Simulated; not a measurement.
# Ba2CaCuO6, PBEsol with spin-orbit coupling: a self-consistent calculation at fixed positions

Program: an electronic-structure code (development build), plane waves with its own PAW datasets. The cell is a known structure type with other elements put in, then strained and with its atoms displaced. It was generated, and needn't be a real material.

## Input

Lengths are in Å, energies in eV and positions fractional. Keys for the starting density, mixing and convergence are left out.

```yaml
crystal:
  lattice:
    - [0.001491, 4.197571, 4.229627]
    - [4.187555, 0.009088, 4.22203]
    - [4.184887, 4.187306, 0.011756]
  atoms:
    - { symbol: Ba, position: [0.243809, 0.26594, 0.222004] }
    - { symbol: Ba, position: [0.769519, 0.73319, 0.741879] }
    - { symbol: Ca, position: [0.513537, 0.461533, 0.524574] }
    - { symbol: Cu, position: [0.984041, 0.020661, 0.016267] }
    - { symbol: O, position: [0.740386, 0.233541, 0.225846] }
    - { symbol: O, position: [0.252534, 0.744522, 0.240901] }
    - { symbol: O, position: [0.234618, 0.769488, 0.756974] }
    - { symbol: O, position: [0.757374, 0.207155, 0.780527] }
    - { symbol: O, position: [0.216157, 0.257469, 0.773681] }
    - { symbol: O, position: [0.799354, 0.793998, 0.214277] }
kpoints:
  mp_grid: { grid: [4, 4, 4], shift: [0.5, 0.0, 0.0] }
magnetization:
  noncollinear: true
  spin_orbit: true
scf:
  occupations: { method: fermi_dirac, width: 0.0501 }
hamiltonian:
  pseudopotentials: { kind: paw_fr }
  xc: pbesol
basis:
  ecutwfc: 420
```

## Result

- Free energy: -23483.5725 eV per cell, -2348.3572 eV per atom (its zero depends on the PAW datasets)
- Energy extrapolated to zero smearing: -23483.5364 eV per cell
- Valence electrons: 85
- k-points at the start of the run: 32
- Spin: spinor wavefunctions, with every site's spin moment under 0.01 μB

Electrons near each atom are the smooth valence density's integral over a sphere (radii in Å: Ba 1.40, Ca 1.40, Cu 1.40, O 0.95). The spheres may overlap, only waves up to 11 Å⁻¹ are summed, and the values aren't ionic charges.

| Atom | Electrons |
|---|---|
| Ba 1 | 7.36 |
| Ba 2 | 7.36 |
| Ca 3 | 8.94 |
| Cu 4 | 19.86 |
| O 5 | 5.59 |
| O 6 | 5.46 |
| O 7 | 5.45 |
| O 8 | 5.53 |
| O 9 | 5.55 |
| O 10 | 5.55 |

Long-wave Fourier components of the smooth valence density, as its integral over the cell times exp(-iG·r), in electrons:

| h k l | d, Å | Re | Im |
|---|---|---|---|
| 1 1 1 | 4.856 | 12.7 | -2.38 |
| 1 0 0 | 4.853 | 13.2 | 2.07 |
| 0 1 0 | 4.842 | 11.5 | -4.05 |
| 0 0 1 | 4.838 | 14.3 | -0.32 |
| 1 1 0 | 4.220 | 23.3 | 5.12 |
| 1 0 1 | 4.188 | 22.5 | -0.20 |
| 0 1 1 | 4.186 | 22.3 | -5.24 |
| 2 1 1 | 2.979 | 18.4 | 2.61 |
| 1 2 1 | 2.973 | 18.0 | 1.84 |
| 1 0 -1 | 2.970 | 18.1 | 3.00 |
| 0 1 -1 | 2.966 | 18.0 | 0.30 |
| 1 -1 0 | 2.961 | 16.9 | 2.97 |
| 1 1 2 | 2.960 | 17.5 | -5.49 |
| 2 2 1 | 2.545 | 5.85 | -0.98 |

A later search on this cell and these settings reached a state 3.5 meV per atom lower, so the state above isn't the ground state.
